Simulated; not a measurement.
# B3BiO6F, PBE: a self-consistent calculation at fixed positions

Program: an electronic-structure code (development build), plane waves with its own PAW datasets. The cell is a crystal's, with a point defect. It was generated, and needn't be a real material.

## Input

Lengths are in Å, energies in eV and positions fractional. Keys for the starting density, mixing and convergence are left out.

```yaml
crystal:
  lattice:
    - [3.662887, 2.465699, -0.134002]
    - [3.848838, -2.730717, -0.149018]
    - [2.099047, -0.084111, -6.634308]
  atoms:
    - { symbol: B, position: [0.706958, 0.280552, 0.49986] }
    - { symbol: B, position: [0.302395, 0.198819, 0.306656] }
    - { symbol: B, position: [0.803474, 0.68712, 0.69601] }
    - { symbol: Bi, position: [0.998743, 0.999974, 0.996416] }
    - { symbol: O, position: [0.394245, 0.315799, 0.447831] }
    - { symbol: O, position: [0.688368, 0.608716, 0.545283] }
    - { symbol: O, position: [0.500717, 0.086913, 0.123147] }
    - { symbol: O, position: [0.91098, 0.510807, 0.871512] }
    - { symbol: O, position: [0.7944, 0.020625, 0.682929] }
    - { symbol: O, position: [0.982139, 0.202553, 0.317341] }
    - { symbol: F, position: [0.40685, 0.343715, 0.869527] }
kpoints:
  mp_grid: { grid: [5, 4, 3], shift: [0.0, 0.0, 0.0] }
magnetization:
  spin_polarized: false
scf:
  occupations: { method: fermi_dirac }
  lower_state_search: "off"
hamiltonian:
  pseudopotentials: { kind: paw }
  xc: pbe
basis:
  ecutwfc: 420
```

## Result

- Free energy: -17077.7728 eV per cell, -1552.5248 eV per atom (its zero depends on the PAW datasets)
- Energy extrapolated to zero smearing: -17077.6995 eV per cell
- Valence electrons: 67
- k-points at the start of the run: 31
- Spin: not polarised

Electrons near each atom are the smooth valence density's integral over a sphere (radii in Å: B 1.15, Bi 1.40, O 0.95, F 0.96). The spheres may overlap, only waves up to 11 Å⁻¹ are summed, and the values aren't ionic charges.

| Atom | Electrons |
|---|---|
| B 1 | 4.25 |
| B 2 | 4.60 |
| B 3 | 4.43 |
| Bi 4 | 12.56 |
| O 5 | 5.89 |
| O 6 | 5.77 |
| O 7 | 5.78 |
| O 8 | 5.80 |
| O 9 | 5.82 |
| O 10 | 5.93 |
| F 11 | 6.60 |

Long-wave Fourier components of the smooth valence density, as its integral over the cell times exp(-iG·r), in electrons:

| h k l | d, Å | Re | Im |
|---|---|---|---|
| 0 0 1 | 6.551 | 5.55 | 5.14 |
| 0 1 0 | 4.320 | 6.19 | -16.5 |
| 1 0 0 | 4.055 | 4.15 | 8.16 |
| 0 1 1 | 4.008 | 2.97 | -7.19 |
| 1 0 1 | 3.788 | 0.40 | -3.94 |
| 1 1 1 | 3.667 | -2.43 | 4.23 |
| 1 1 0 | 3.532 | 0.35 | 6.21 |
| 0 1 -1 | 3.305 | 15.7 | 6.58 |
| 0 0 2 | 3.275 | 8.76 | 6.49 |
| 1 0 -1 | 3.185 | 14.9 | -6.21 |
| 1 1 2 | 2.947 | 6.24 | 0.03 |
| 0 1 2 | 2.917 | 9.69 | -10.2 |
| 1 0 2 | 2.827 | 7.82 | 3.74 |
| 1 1 -1 | 2.747 | 7.93 | 3.70 |

This state isn't known to be the ground state.
